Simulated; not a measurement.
# Ca16O15, PBEsol: a self-consistent calculation at fixed positions

Program: an electronic-structure code (development build), plane waves with its own PAW datasets. The cell is a crystal's, with a point defect. It was generated, and needn't be a real material.

## Input

Lengths are in Å, energies in eV and positions fractional. Keys for the starting density, mixing and convergence are left out.

```yaml
crystal:
  lattice:
    - [-4.7968329, 4.7968329, 4.7968329]
    - [4.7968329, -4.7968329, 4.7968329]
    - [4.7968329, 4.7968329, -4.7968329]
  atoms:
    - { symbol: Ca, position: [0.0, 0.0, 0.0], spin: 0.1667 }
    - { symbol: Ca, position: [0.0, 0.25, 0.75], spin: 0.1667 }
    - { symbol: Ca, position: [0.0, 0.5, 0.5] }
    - { symbol: Ca, position: [0.0, 0.75, 0.25] }
    - { symbol: Ca, position: [0.25, 0.0, 0.75], spin: 0.1667 }
    - { symbol: Ca, position: [0.25, 0.25, 0.5] }
    - { symbol: Ca, position: [0.25, 0.5, 0.25], spin: 0.1667 }
    - { symbol: Ca, position: [0.25, 0.75, 0.0] }
    - { symbol: Ca, position: [0.5, 0.0, 0.5] }
    - { symbol: Ca, position: [0.5, 0.25, 0.25], spin: 0.1667 }
    - { symbol: Ca, position: [0.5, 0.5, 0.0], spin: 0.1667 }
    - { symbol: Ca, position: [0.5, 0.75, 0.75] }
    - { symbol: Ca, position: [0.75, 0.0, 0.25] }
    - { symbol: Ca, position: [0.75, 0.25, 0.0] }
    - { symbol: Ca, position: [0.75, 0.5, 0.75] }
    - { symbol: Ca, position: [0.75, 0.75, 0.5] }
    - { symbol: O, position: [0.5, 0.5, 0.5] }
    - { symbol: O, position: [0.5, 0.75, 0.25] }
    - { symbol: O, position: [0.5, 0.0, 0.0] }
    - { symbol: O, position: [0.5, 0.25, 0.75] }
    - { symbol: O, position: [0.75, 0.5, 0.25] }
    - { symbol: O, position: [0.75, 0.75, 0.0] }
    - { symbol: O, position: [0.75, 0.0, 0.75] }
    - { symbol: O, position: [0.75, 0.25, 0.5] }
    - { symbol: O, position: [0.0, 0.5, 0.0] }
    - { symbol: O, position: [0.0, 0.75, 0.75] }
    - { symbol: O, position: [0.0, 0.0, 0.5] }
    - { symbol: O, position: [0.0, 0.25, 0.25] }
    - { symbol: O, position: [0.25, 0.5, 0.75] }
    - { symbol: O, position: [0.25, 0.75, 0.5] }
    - { symbol: O, position: [0.25, 0.0, 0.25] }
kpoints:
  mp_grid: { grid: [3, 3, 3], shift: [0.5, 0.5, 0.5] }
magnetization:
  spin_polarized: true
scf:
  occupations: { method: fermi_dirac }
hamiltonian:
  pseudopotentials: { kind: paw }
  xc: pbesol
basis:
  ecutwfc: 420
total_charge: 1
```

## Result

- Free energy: -37174.4795 eV per cell, -1199.1768 eV per atom (its zero depends on the PAW datasets)
- Energy extrapolated to zero smearing: -37174.4788 eV per cell
- Valence electrons: 249
- k-points at the start of the run: 4
- Spin: collinear

Electrons near each atom are the smooth valence density's integral over a sphere (radii in Å: Ca 1.40, O 0.95). The spheres may overlap, only waves up to 11 Å⁻¹ are summed, and the values aren't ionic charges. The spin moments are the program's own, from other spheres that don't overlap.

| Atom | Electrons | Spin moment, μB |
|---|---|---|
| Ca 1 | 8.64 | 0.03 |
| Ca 2 | 8.64 | 0.03 |
| Ca 3 | 8.66 | 0.00 |
| Ca 4 | 8.66 | 0.00 |
| Ca 5 | 8.64 | 0.03 |
| Ca 6 | 8.67 | 0.00 |
| Ca 7 | 8.64 | 0.03 |
| Ca 8 | 8.67 | 0.00 |
| Ca 9 | 8.66 | 0.00 |
| Ca 10 | 8.64 | 0.03 |
| Ca 11 | 8.64 | 0.03 |
| Ca 12 | 8.66 | 0.00 |
| Ca 13 | 8.66 | 0.00 |
| Ca 14 | 8.67 | 0.00 |
| Ca 15 | 8.66 | 0.00 |
| Ca 16 | 8.67 | 0.00 |
| O 17 | 5.63 | 0.00 |
| O 18 | 5.63 | 0.00 |
| O 19 | 5.63 | 0.00 |
| O 20 | 5.63 | 0.00 |
| O 21 | 5.63 | 0.00 |
| O 22 | 5.63 | 0.01 |
| O 23 | 5.63 | 0.00 |
| O 24 | 5.63 | 0.01 |
| O 25 | 5.63 | 0.00 |
| O 26 | 5.63 | 0.00 |
| O 27 | 5.63 | 0.00 |
| O 28 | 5.63 | 0.00 |
| O 29 | 5.63 | 0.00 |
| O 30 | 5.63 | 0.01 |
| O 31 | 5.63 | 0.00 |

Long-wave Fourier components of the smooth valence density, as its integral over the cell times exp(-iG·r), in electrons:

| h k l | d, Å | Re | Im |
|---|---|---|---|
| 0 0 1 | 6.784 | -5.90 | 0.00 |
| 0 1 0 | 6.784 | 0.00 | 5.90 |
| 0 1 -1 | 6.784 | 0.00 | 5.90 |
| 1 0 0 | 6.784 | 0.00 | 5.90 |
| 1 0 -1 | 6.784 | 0.00 | 5.90 |
| 1 -1 0 | 6.784 | -5.90 | 0.00 |
| 1 1 -1 | 4.797 | 5.65 | 0.00 |
| 1 -1 1 | 4.797 | -5.65 | 0.00 |
| 1 -1 -1 | 4.797 | -5.65 | 0.00 |
| 0 1 1 | 3.917 | 0.00 | 5.24 |
| 0 1 -2 | 3.917 | 0.00 | 5.24 |
| 1 0 1 | 3.917 | 0.00 | 5.24 |
| 1 0 -2 | 3.917 | 0.00 | 5.24 |
| 1 -2 0 | 3.917 | 0.00 | -5.24 |

This state isn't known to be the ground state.
